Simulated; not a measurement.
# La4S8Cu4, PBE: a self-consistent calculation at fixed positions

Program: an electronic-structure code (development build), plane waves with its own PAW datasets. The cell is strained, with displaced atoms. It was generated, and needn't be a real material.

## Input

Lengths are in Å, energies in eV and positions fractional. Keys for the starting density, mixing and convergence are left out.

```yaml
crystal:
  lattice:
    - [6.722105, 0.104125, -0.048226]
    - [0.115009, 7.246914, -0.079525]
    - [-1.118218, -0.091014, 6.922296]
  atoms:
    - { symbol: La, position: [0.79689, 0.056631, 0.217228] }
    - { symbol: La, position: [0.185198, 0.571827, 0.285507] }
    - { symbol: La, position: [0.195176, 0.955236, 0.807739] }
    - { symbol: La, position: [0.838589, 0.420887, 0.700097] }
    - { symbol: S, position: [0.427549, 0.649704, 0.724453] }
    - { symbol: S, position: [0.577339, 0.099591, 0.789156] }
    - { symbol: S, position: [0.549964, 0.393846, 0.284615] }
    - { symbol: S, position: [0.403985, 0.889053, 0.236491] }
    - { symbol: Cu, position: [0.41866, 0.17144, 0.453093] }
    - { symbol: Cu, position: [0.604703, 0.656624, 0.068697] }
    - { symbol: Cu, position: [0.583526, 0.850594, 0.553535] }
    - { symbol: Cu, position: [0.402657, 0.378044, 0.921016] }
    - { symbol: S, position: [0.071801, 0.215697, 0.506791] }
    - { symbol: S, position: [0.91886, 0.755481, 0.98226] }
    - { symbol: S, position: [0.92452, 0.785165, 0.483117] }
    - { symbol: S, position: [0.072971, 0.259031, 0.021397] }
kpoints:
  mp_grid: { grid: [3, 3, 3], shift: [0.0, 0.0, 0.0] }
magnetization:
  spin_polarized: false
scf:
  occupations: { method: cold, width: 0.014 }
  lower_state_search: "off"
hamiltonian:
  pseudopotentials: { kind: paw }
  xc: pbe
basis:
  ecutwfc: 420
```

## Result

- Free energy: -58739.6722 eV per cell, -3671.2295 eV per atom (its zero depends on the PAW datasets)
- Energy extrapolated to zero smearing: -58739.6722 eV per cell
- Valence electrons: 168
- k-points at the start of the run: 14
- Spin: not polarised

Electrons near each atom are the smooth valence density's integral over a sphere (radii in Å: La 1.40, S 1.32, Cu 1.40). The spheres may overlap, only waves up to 11 Å⁻¹ are summed, and the values aren't ionic charges.

| Atom | Electrons |
|---|---|
| La 1 | 8.21 |
| La 2 | 8.20 |
| La 3 | 8.25 |
| La 4 | 8.18 |
| S 5 | 5.43 |
| S 6 | 5.39 |
| S 7 | 5.44 |
| S 8 | 5.43 |
| Cu 9 | 18.55 |
| Cu 10 | 18.44 |
| Cu 11 | 18.64 |
| Cu 12 | 18.36 |
| S 13 | 5.50 |
| S 14 | 5.42 |
| S 15 | 5.44 |
| S 16 | 5.43 |

Long-wave Fourier components of the smooth valence density, as its integral over the cell times exp(-iG·r), in electrons:

| h k l | d, Å | Re | Im |
|---|---|---|---|
| 0 1 0 | 7.243 | 0.57 | 1.54 |
| 0 0 1 | 6.913 | -2.04 | 0.60 |
| 1 0 0 | 6.627 | -46.3 | -0.45 |
| 1 0 -1 | 5.238 | 0.14 | 0.56 |
| 0 1 -1 | 5.055 | -32.4 | 3.90 |
| 1 1 0 | 4.957 | -20.9 | 1.17 |
| 0 1 1 | 4.948 | -25.6 | 4.27 |
| 1 -1 0 | 4.824 | 24.0 | 4.70 |
| 1 0 1 | 4.430 | 6.31 | -0.99 |
| 1 1 -1 | 4.323 | 19.7 | -1.92 |
| 1 -1 -1 | 4.170 | 22.9 | 2.86 |
| 1 1 1 | 3.787 | 32.5 | -2.85 |
| 1 -1 1 | 3.772 | 33.1 | 1.43 |
| 0 2 0 | 3.622 | -16.2 | 3.61 |

This state isn't known to be the ground state.
